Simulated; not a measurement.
# Co2F6, a composed functional: a self-consistent calculation at fixed positions

Program: an electronic-structure code (development build), plane waves with its own PAW datasets. The cell is a known structure type with other elements put in, then strained and with its atoms displaced. It was generated, and needn't be a real material.

## Input

Lengths are in Å, energies in eV and positions fractional. Keys for the starting density, mixing and convergence are left out.

```yaml
crystal:
  lattice:
    - [2.264286, -1.601828, -4.045928]
    - [0.013672, 2.746373, -4.029038]
    - [3.058607, 1.594639, 4.023022]
  atoms:
    - { symbol: Co, position: [0.993583, 0.005095, 0.00117], spin: 3.0 }
    - { symbol: Co, position: [0.500187, 0.504166, 0.499185], spin: -3.0 }
    - { symbol: F, position: [0.902538, 0.594717, 0.749224] }
    - { symbol: F, position: [0.248821, 0.896782, 0.740031] }
    - { symbol: F, position: [0.602483, 0.240853, 0.752035] }
    - { symbol: F, position: [0.098814, 0.388223, 0.259672] }
    - { symbol: F, position: [0.747203, 0.108919, 0.24576] }
    - { symbol: F, position: [0.401557, 0.748913, 0.242072] }
kpoints:
  mp_grid: { grid: [5, 5, 4], shift: [0.5, 0.5, 0.0] }
magnetization:
  spin_polarized: true
scf:
  occupations: { method: gaussian, width: 0.2623 }
hamiltonian:
  pseudopotentials: { kind: paw }
  xc: { exchange: r2scan, correlation: pbe }
basis:
  ecutwfc: 500
```

## Result

- Free energy: -15120.3328 eV per cell, -1890.0416 eV per atom (its zero depends on the PAW datasets)
- Energy extrapolated to zero smearing: -15120.3321 eV per cell
- Valence electrons: 76
- k-points at the start of the run: 51
- Spin: collinear
- Total spin moment of the cell: about 0.0 μB

Electrons near each atom are the smooth valence density's integral over a sphere (radii in Å: Co 1.39, F 0.96). The spheres may overlap, only waves up to 11 Å⁻¹ are summed, and the values aren't ionic charges. The spin moments are the program's own, from other spheres that don't overlap.

| Atom | Electrons | Spin moment, μB |
|---|---|---|
| Co 1 | 16.83 | 3.08 |
| Co 2 | 16.64 | -3.09 |
| F 3 | 6.74 | 0.00 |
| F 4 | 6.73 | -0.08 |
| F 5 | 6.74 | 0.05 |
| F 6 | 6.74 | 0.05 |
| F 7 | 6.75 | -0.03 |
| F 8 | 6.74 | 0.01 |

Long-wave Fourier components of the smooth valence density, as the integral over the cell of the density times exp(-iG·r), in electrons:

| h k l | d, Å | Re | Im |
|---|---|---|---|
| 0 0 1 | 4.500 | -0.24 | -0.16 |
| 1 0 0 | 4.057 | 0.06 | 0.66 |
| 0 1 0 | 4.037 | 0.16 | -0.76 |
| 1 1 -1 | 4.034 | 1.31 | 1.23 |
| 1 1 0 | 3.596 | 28.4 | -0.76 |
| 1 0 -1 | 3.594 | 27.6 | 0.87 |
| 0 1 -1 | 3.576 | 28.9 | -0.74 |
| 1 0 1 | 2.646 | 20.6 | 1.17 |
| 0 1 1 | 2.642 | 20.7 | -0.52 |
| 1 1 -2 | 2.632 | 21.6 | 1.55 |
| 2 1 -1 | 2.453 | 7.67 | 0.12 |
| 1 -1 0 | 2.448 | 7.08 | 1.33 |
| 1 2 -1 | 2.438 | 8.04 | -1.65 |
| 1 1 1 | 2.282 | -0.12 | 0.24 |

This state isn't known to be the ground state.
